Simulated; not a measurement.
# CaO, a composed functional: a self-consistent calculation at fixed positions

Program: an electronic-structure code (development build), plane waves with its own PAW datasets. The cell matches entry 1563205 of the Crystallography Open Database, at 1.002 times its volume per atom.

## Input

Lengths are in Å, energies in eV and positions fractional. Keys for the starting density, mixing and convergence are left out.

```yaml
crystal:
  lattice:
    - [0.0, 2.42958951, 2.42958951]
    - [2.42958951, 0.0, 2.42958951]
    - [2.42958951, 2.42958951, 0.0]
  atoms:
    - { symbol: Ca, position: [0.0, 0.0, 0.0] }
    - { symbol: O, position: [0.5, 0.5, 0.5] }
kpoints:
  mp_grid: { grid: [6, 6, 6], shift: [0.0, 0.0, 0.0] }
magnetization:
  spin_polarized: false
scf:
  occupations: { method: fermi_dirac, width: 0.1467 }
  lower_state_search: "off"
hamiltonian:
  pseudopotentials: { kind: paw }
  xc: { exchange: { rpbe: 0.54, slater: 0.46 }, correlation: pbesol }
basis:
  ecutwfc: 420
```

## Result

- Free energy: -2356.3625 eV per cell, -1178.1812 eV per atom (its zero depends on the PAW datasets)
- Energy extrapolated to zero smearing: -2356.3625 eV per cell
- Valence electrons: 16
- k-points at the start of the run: 16
- Spin: not polarised

Electrons near each atom are the smooth valence density's integral over a sphere (radii in Å: Ca 1.40, O 0.95). The spheres may overlap, only waves up to 11 Å⁻¹ are summed, and the values aren't ionic charges.

| Atom | Electrons |
|---|---|
| Ca 1 | 8.62 |
| O 2 | 5.62 |

Long-wave Fourier components of the smooth valence density, as its integral over the cell times exp(-iG·r), in electrons:

| h k l | d, Å | Re | Im |
|---|---|---|---|
| 0 0 1 | 2.805 | 0.99 | 0.00 |
| 0 1 0 | 2.805 | 0.99 | 0.00 |
| 1 0 0 | 2.805 | 0.99 | 0.00 |
| 1 1 1 | 2.805 | 0.99 | 0.00 |
| 0 1 1 | 2.430 | 8.48 | 0.00 |
| 1 0 1 | 2.430 | 8.48 | 0.00 |
| 1 1 0 | 2.430 | 8.48 | 0.00 |
| 1 2 1 | 1.718 | 5.02 | 0.00 |
| 2 1 1 | 1.718 | 5.02 | 0.00 |
| 0 1 -1 | 1.718 | 5.02 | 0.00 |
| 1 0 -1 | 1.718 | 5.02 | 0.00 |
| 1 1 2 | 1.718 | 5.02 | 0.00 |
| 1 -1 0 | 1.718 | 5.02 | 0.00 |
| 0 1 2 | 1.465 | 0.24 | 0.00 |

This state isn't known to be the ground state.
